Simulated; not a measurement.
# Ga2Os2Nd, r2SCAN: a self-consistent calculation at fixed positions

Program: an electronic-structure code (development build), plane waves with its own PAW datasets. The cell is a known structure type with other elements put in, then strained and with its atoms displaced. It was generated, and needn't be a real material.

## Input

Lengths are in Å, energies in eV and positions fractional. Keys for the starting density, mixing and convergence are left out.

```yaml
crystal:
  lattice:
    - [-0.05465, 4.205985, -0.028699]
    - [4.276361, -0.05465, -0.001926]
    - [2.11314, 2.109714, -5.03025]
  atoms:
    - { symbol: Ga, position: [0.363148, 0.323032, 0.282835] }
    - { symbol: Ga, position: [0.600154, 0.59298, 0.777446] }
    - { symbol: Os, position: [0.742006, 0.252868, 0.518327] }
    - { symbol: Os, position: [0.259208, 0.743149, 0.495798] }
    - { symbol: Nd, position: [0.017534, 0.015878, 0.99306] }
kpoints:
  mp_grid: { grid: [5, 5, 4], shift: [0.5, 0.0, 0.5] }
magnetization:
  spin_polarized: false
scf:
  occupations: { method: cold, width: 0.0463 }
  lower_state_search: "off"
hamiltonian:
  pseudopotentials: { kind: paw }
  xc: r2scan
basis:
  ecutwfc: 500
```

## Result

- Free energy: -37718.8471 eV per cell, -7543.7694 eV per atom (its zero depends on the PAW datasets)
- Energy extrapolated to zero smearing: -37718.8479 eV per cell
- Valence electrons: 72
- k-points at the start of the run: 50
- Spin: not polarised

Electrons near each atom are the smooth valence density's integral over a sphere (radii in Å: Ga 1.40, Os 1.40, Nd 1.40). The spheres may overlap, only waves up to 11 Å⁻¹ are summed, and the values aren't ionic charges.

| Atom | Electrons |
|---|---|
| Ga 1 | 12.94 |
| Ga 2 | 12.65 |
| Os 3 | 14.98 |
| Os 4 | 14.98 |
| Nd 5 | 11.49 |

Long-wave Fourier components of the smooth valence density, as its integral over the cell times exp(-iG·r), in electrons:

| h k l | d, Å | Re | Im |
|---|---|---|---|
| 0 0 1 | 5.015 | -16.0 | 1.68 |
| 0 1 1 | 3.934 | -4.29 | -1.72 |
| 0 1 0 | 3.931 | -5.28 | -4.47 |
| 1 0 1 | 3.897 | -5.51 | 0.45 |
| 1 0 0 | 3.859 | -7.80 | -2.70 |
| 1 -1 0 | 3.037 | 6.30 | -2.50 |
| 1 1 1 | 2.960 | 6.15 | 3.02 |
| 0 1 2 | 2.635 | 14.2 | -1.18 |
| 1 0 2 | 2.634 | 19.1 | -3.58 |
| 0 1 -1 | 2.632 | 16.2 | 4.81 |
| 1 -1 1 | 2.608 | 18.9 | -0.09 |
| 1 0 -1 | 2.599 | 18.1 | 2.72 |
| 1 -1 -1 | 2.587 | 21.8 | 0.24 |
| 1 1 2 | 2.561 | 19.9 | -1.88 |

This state isn't known to be the ground state.
